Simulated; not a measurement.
# O5B2Ba6P2, PBE: a self-consistent calculation at fixed positions

Program: an electronic-structure code (development build), plane waves with its own PAW datasets. The cell is a crystal's, with a point defect. It was generated, and needn't be a real material.

## Input

Lengths are in Å, energies in eV and positions fractional. Keys for the starting density, mixing and convergence are left out.

```yaml
crystal:
  lattice:
    - [2.8075, 4.859083, -0.000386]
    - [-2.801489, 4.855613, -4.6e-05]
    - [-0.000835, -0.000613, 13.759012]
  atoms:
    - { symbol: O, position: [0.513784, 0.523642, 0.249725] }
    - { symbol: O, position: [0.962869, 0.521385, 0.247819] }
    - { symbol: O, position: [0.467213, 0.490106, 0.753383] }
    - { symbol: O, position: [0.514298, 0.974415, 0.249816] }
    - { symbol: O, position: [0.025917, 0.486566, 0.745089] }
    - { symbol: B, position: [0.330164, 0.333891, 0.746327] }
    - { symbol: B, position: [0.676174, 0.665327, 0.245741] }
    - { symbol: Ba, position: [0.325938, 0.352925, 0.096911] }
    - { symbol: Ba, position: [0.666869, 0.669283, 0.590927] }
    - { symbol: Ba, position: [0.289882, 0.34926, 0.406039] }
    - { symbol: Ba, position: [0.668967, 0.69532, 0.898626] }
    - { symbol: Ba, position: [0.006247, 0.993795, 0.247072] }
    - { symbol: Ba, position: [0.002725, 0.008932, 0.747233] }
    - { symbol: P, position: [0.999584, 0.979776, 0.001534] }
    - { symbol: P, position: [0.968192, 0.009055, 0.51028] }
kpoints:
  mp_grid: { grid: [4, 4, 2], shift: [0.0, 0.0, 0.5] }
magnetization:
  spin_polarized: false
scf:
  occupations: { method: methfessel_paxton, width: 0.0926 }
  lower_state_search: "off"
hamiltonian:
  pseudopotentials: { kind: paw }
  xc: pbe
total_charge: -1
basis:
  ecutwfc: 420
```

## Result

- Free energy: -40366.1389 eV per cell, -2691.0759 eV per atom (its zero depends on the PAW datasets)
- Energy extrapolated to zero smearing: -40366.1390 eV per cell
- Valence electrons: 107
- k-points at the start of the run: 16
- Spin: not polarised

Electrons near each atom are the smooth valence density's integral over a sphere (radii in Å: O 0.95, B 1.15, Ba 1.40, P 1.39). The spheres may overlap, only waves up to 11 Å⁻¹ are summed, and the values aren't ionic charges.

| Atom | Electrons |
|---|---|
| O 1 | 5.76 |
| O 2 | 5.84 |
| O 3 | 5.77 |
| O 4 | 5.74 |
| O 5 | 5.75 |
| B 6 | 3.73 |
| B 7 | 4.46 |
| Ba 8 | 7.39 |
| Ba 9 | 7.39 |
| Ba 10 | 7.38 |
| Ba 11 | 7.38 |
| Ba 12 | 7.42 |
| Ba 13 | 7.42 |
| P 14 | 4.31 |
| P 15 | 4.32 |

Long-wave Fourier components of the smooth valence density, as its integral over the cell times exp(-iG·r), in electrons:

| h k l | d, Å | Re | Im |
|---|---|---|---|
| 0 0 1 | 13.759 | -0.38 | -5.55 |
| 0 0 2 | 6.880 | -29.7 | -1.53 |
| 1 0 0 | 4.860 | 1.70 | -0.23 |
| 1 1 0 | 4.857 | -2.20 | 0.77 |
| 0 1 0 | 4.855 | -10.8 | 2.82 |
| 0 0 3 | 4.586 | -1.53 | 5.81 |
| 1 0 -1 | 4.583 | 3.68 | -4.89 |
| 1 0 1 | 4.582 | -5.63 | 4.26 |
| 1 1 -1 | 4.580 | -3.39 | -3.75 |
| 1 1 1 | 4.580 | 4.85 | 6.16 |
| 0 1 1 | 4.578 | -3.59 | -2.90 |
| 0 1 -1 | 4.578 | 5.02 | 4.91 |
| 1 0 -2 | 3.970 | -0.59 | 0.81 |
| 1 0 2 | 3.969 | -0.23 | 0.05 |

This state isn't known to be the ground state.
